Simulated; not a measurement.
# Au3Sc, PBE: a self-consistent calculation at fixed positions

Program: an electronic-structure code (development build), plane waves with its own PAW datasets. The cell is a known structure type with other elements put in, at an estimated volume. It was generated, and needn't be a real material.

## Input

Lengths are in Å, energies in eV and positions fractional. Keys for the starting density, mixing and convergence are left out.

```yaml
crystal:
  lattice:
    - [4.201604, 0.0, 0.0]
    - [0.0, 4.201604, 0.0]
    - [0.0, 0.0, 4.201604]
  atoms:
    - { symbol: Au, position: [0.0, 0.5, 0.5] }
    - { symbol: Au, position: [0.5, 0.0, 0.5] }
    - { symbol: Au, position: [0.5, 0.5, 0.0] }
    - { symbol: Sc, position: [0.0, 0.0, 0.0] }
kpoints:
  mp_grid: { grid: [4, 4, 4], shift: [0.0, 0.0, 0.0] }
magnetization:
  spin_polarized: false
scf:
  occupations: { method: fermi_dirac, width: 0.0115 }
  lower_state_search: "off"
hamiltonian:
  pseudopotentials: { kind: paw }
  xc: pbe
basis:
  ecutwfc: 420
```

## Result

- Free energy: -41585.8383 eV per cell, -10396.4596 eV per atom (its zero depends on the PAW datasets)
- Energy extrapolated to zero smearing: -41585.8366 eV per cell
- Valence electrons: 68
- k-points at the start of the run: 10
- Spin: not polarised

Electrons near each atom are the smooth valence density's integral over a sphere (radii in Å: Au 1.40, Sc 1.40). The spheres may overlap, only waves up to 11 Å⁻¹ are summed, and the values aren't ionic charges.

| Atom | Electrons |
|---|---|
| Au 1 | 17.87 |
| Au 2 | 17.87 |
| Au 3 | 17.87 |
| Sc 4 | 9.43 |

Long-wave Fourier components of the smooth valence density, as the integral over the cell of the density times exp(-iG·r), in electrons:

| h k l | d, Å | Re | Im |
|---|---|---|---|
| 0 0 1 | 4.202 | -6.81 | 0.00 |
| 0 1 0 | 4.202 | -6.81 | 0.00 |
| 1 0 0 | 4.202 | -6.81 | 0.00 |
| 0 1 1 | 2.971 | -5.41 | 0.00 |
| 0 1 -1 | 2.971 | -5.41 | 0.00 |
| 1 0 1 | 2.971 | -5.41 | 0.00 |
| 1 0 -1 | 2.971 | -5.41 | 0.00 |
| 1 1 0 | 2.971 | -5.41 | 0.00 |
| 1 -1 0 | 2.971 | -5.41 | 0.00 |
| 1 1 1 | 2.426 | 33.1 | 0.00 |
| 1 1 -1 | 2.426 | 33.1 | 0.00 |
| 1 -1 1 | 2.426 | 33.1 | 0.00 |
| 1 -1 -1 | 2.426 | 33.1 | 0.00 |
| 0 0 2 | 2.101 | 27.2 | 0.00 |

This state isn't known to be the ground state.
